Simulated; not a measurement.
# Co4As4, PBE: a self-consistent calculation at fixed positions

Program: an electronic-structure code (development build), plane waves with its own PAW datasets. The cell is strained, with displaced atoms. It was generated, and needn't be a real material.

## Input

Lengths are in Å, energies in eV and positions fractional. Keys for the starting density, mixing and convergence are left out.

```yaml
crystal:
  lattice:
    - [5.338804, 0.017147, -0.025443]
    - [0.019034, 5.869204, 0.044759]
    - [-0.016791, 0.02661, 3.461527]
  atoms:
    - { symbol: Co, position: [0.95469, 0.192247, 0.254843] }
    - { symbol: Co, position: [0.007519, 0.783194, 0.733767] }
    - { symbol: Co, position: [0.514911, 0.293121, 0.252635] }
    - { symbol: Co, position: [0.47254, 0.716648, 0.740884] }
    - { symbol: As, position: [0.150945, 0.591907, 0.28108] }
    - { symbol: As, position: [0.792124, 0.437891, 0.783797] }
    - { symbol: As, position: [0.700081, 0.918734, 0.233455] }
    - { symbol: As, position: [0.303549, 0.060272, 0.764319] }
kpoints:
  mp_grid: { grid: [4, 3, 5], shift: [0.0, 0.5, 0.0] }
magnetization:
  spin_polarized: false
scf:
  occupations: { method: fermi_dirac }
  lower_state_search: "off"
hamiltonian:
  pseudopotentials: { kind: paw }
  xc: pbe
basis:
  ecutwfc: 420
```

## Result

- Free energy: -39929.7995 eV per cell, -4991.2249 eV per atom (its zero depends on the PAW datasets)
- Energy extrapolated to zero smearing: -39929.7038 eV per cell
- Valence electrons: 128
- k-points at the start of the run: 31
- Spin: not polarised

Electrons near each atom are the smooth valence density's integral over a sphere (radii in Å: Co 1.39, As 1.40). The spheres may overlap, only waves up to 11 Å⁻¹ are summed, and the values aren't ionic charges.

| Atom | Electrons |
|---|---|
| Co 1 | 17.16 |
| Co 2 | 17.55 |
| Co 3 | 16.98 |
| Co 4 | 17.15 |
| As 5 | 14.55 |
| As 6 | 14.45 |
| As 7 | 14.55 |
| As 8 | 14.38 |

Long-wave Fourier components of the smooth valence density, as the integral over the cell of the density times exp(-iG·r), in electrons:

| h k l | d, Å | Re | Im |
|---|---|---|---|
| 0 1 0 | 5.869 | 1.88 | 4.66 |
| 1 0 0 | 5.338 | 2.30 | 4.46 |
| 1 1 0 | 3.962 | 7.28 | 1.72 |
| 1 -1 0 | 3.936 | -8.83 | -4.86 |
| 0 0 1 | 3.461 | -0.50 | -0.07 |
| 0 1 1 | 3.002 | -29.8 | -4.53 |
| 0 1 -1 | 2.961 | 32.0 | -1.74 |
| 0 2 0 | 2.934 | -19.6 | -2.33 |
| 1 0 -1 | 2.917 | -10.8 | 6.49 |
| 1 0 1 | 2.891 | 6.94 | 1.01 |
| 2 0 0 | 2.669 | 18.9 | 3.30 |
| 1 -1 -1 | 2.622 | -27.8 | -2.52 |
| 1 1 1 | 2.611 | 30.1 | -5.84 |
| 1 1 -1 | 2.603 | -33.5 | -2.32 |

This state isn't known to be the ground state. Spin polarisation was switched off, and a magnetic state may lie much lower.
